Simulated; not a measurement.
# GaRh, r2SCAN: a self-consistent calculation at fixed positions

Program: an electronic-structure code (development build), plane waves with its own PAW datasets. The cell is strained, with displaced atoms. It was generated, and needn't be a real material.

## Input

Lengths are in Å, energies in eV and positions fractional. Keys for the starting density, mixing and convergence are left out.

```yaml
crystal:
  lattice:
    - [3.020998, -0.01304, 0.020603]
    - [-0.01304, 3.010945, 0.00591]
    - [0.020603, 0.00591, 3.050736]
  atoms:
    - { symbol: Ga, position: [0.986362, 0.006186, 0.999812] }
    - { symbol: Rh, position: [0.547878, 0.485772, 0.501357] }
kpoints:
  mp_grid: { grid: [6, 6, 6], shift: [0.5, 0.5, 0.5] }
magnetization:
  spin_polarized: false
scf:
  occupations: { method: fermi_dirac, width: 0.0234 }
  lower_state_search: "off"
hamiltonian:
  pseudopotentials: { kind: paw }
  xc: r2scan
basis:
  ecutwfc: 500
```

## Result

- Free energy: -10206.8782 eV per cell, -5103.4391 eV per atom (its zero depends on the PAW datasets)
- Energy extrapolated to zero smearing: -10206.8767 eV per cell
- Valence electrons: 30
- k-points at the start of the run: 108
- Spin: not polarised

Electrons near each atom are the smooth valence density's integral over a sphere (radii in Å: Ga 1.40, Rh 1.40). The spheres may overlap, only waves up to 11 Å⁻¹ are summed, and the values aren't ionic charges.

| Atom | Electrons |
|---|---|
| Ga 1 | 12.35 |
| Rh 2 | 16.49 |

Long-wave Fourier components of the smooth valence density, as the integral over the cell of the density times exp(-iG·r), in electrons:

| h k l | d, Å | Re | Im |
|---|---|---|---|
| 0 0 1 | 3.050 | -1.75 | 0.10 |
| 1 0 0 | 3.021 | -1.24 | 4.03 |
| 0 1 0 | 3.011 | -1.66 | -1.33 |
| 1 0 1 | 2.161 | 14.4 | -1.63 |
| 0 1 1 | 2.147 | 14.7 | 0.32 |
| 1 -1 0 | 2.142 | 14.0 | -1.89 |
| 0 1 -1 | 2.139 | 14.6 | 0.43 |
| 1 0 -1 | 2.132 | 14.2 | -1.49 |
| 1 1 0 | 2.123 | 14.4 | -1.18 |
| 1 -1 1 | 1.758 | 1.27 | 2.87 |
| 1 1 1 | 1.753 | 1.03 | 1.46 |
| 1 -1 -1 | 1.747 | 1.26 | 2.74 |
| 1 1 -1 | 1.733 | 1.07 | 1.33 |
| 0 0 2 | 1.525 | 9.41 | -0.05 |

This state isn't known to be the ground state.
